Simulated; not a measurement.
# Nb2N2, PBE: a self-consistent calculation at fixed positions

Program: an electronic-structure code (development build), plane waves with its own PAW datasets. The cell is strained, with displaced atoms. It was generated, and needn't be a real material.

## Input

Lengths are in Å, energies in eV and positions fractional. Keys for the starting density, mixing and convergence are left out.

```yaml
crystal:
  lattice:
    - [-2.182482, 0.013783, 2.192919]
    - [2.200351, -0.002554, 2.210788]
    - [-0.016338, 4.349862, 0.011229]
  atoms:
    - { symbol: Nb, position: [0.017065, 0.946, 0.528852] }
    - { symbol: Nb, position: [0.45717, 0.507371, 0.012178] }
    - { symbol: "N", position: [0.986318, 0.04377, 0.972528] }
    - { symbol: "N", position: [0.53506, 0.538073, 0.453338] }
kpoints:
  mp_grid: { grid: [6, 6, 4], shift: [0.0, 0.0, 0.5] }
magnetization:
  spin_polarized: false
scf:
  occupations: { method: fermi_dirac }
  lower_state_search: "off"
hamiltonian:
  pseudopotentials: { kind: paw }
  xc: pbe
basis:
  ecutwfc: 420
```

## Result

- Free energy: -9875.3067 eV per cell, -2468.8267 eV per atom (its zero depends on the PAW datasets)
- Energy extrapolated to zero smearing: -9875.2741 eV per cell
- Valence electrons: 36
- k-points at the start of the run: 72
- Spin: not polarised

Electrons near each atom are the smooth valence density's integral over a sphere (radii in Å: Nb 1.40, N 1.02). The spheres may overlap, only waves up to 11 Å⁻¹ are summed, and the values aren't ionic charges.

| Atom | Electrons |
|---|---|
| Nb 1 | 12.08 |
| Nb 2 | 12.01 |
| N 3 | 5.17 |
| N 4 | 5.21 |

Long-wave Fourier components of the smooth valence density, as its integral over the cell times exp(-iG·r), in electrons:

| h k l | d, Å | Re | Im |
|---|---|---|---|
| 0 0 1 | 4.350 | 0.24 | 0.49 |
| 0 1 0 | 3.119 | -0.45 | 2.62 |
| 1 0 0 | 3.094 | 0.31 | -1.59 |
| 0 1 -1 | 2.537 | -5.16 | -5.76 |
| 0 1 1 | 2.533 | -5.10 | -0.36 |
| 1 0 1 | 2.532 | -4.93 | 1.52 |
| 1 0 -1 | 2.510 | -5.17 | -4.00 |
| 1 1 0 | 2.202 | 13.3 | 0.46 |
| 1 -1 0 | 2.191 | 12.8 | 0.37 |
| 0 0 2 | 2.175 | 12.5 | -0.05 |
| 1 1 1 | 1.969 | -0.02 | 0.65 |
| 1 -1 1 | 1.963 | 0.36 | 3.34 |
| 1 1 -1 | 1.960 | 0.58 | 0.30 |
| 1 -1 -1 | 1.951 | -0.09 | 3.20 |

This state isn't known to be the ground state.
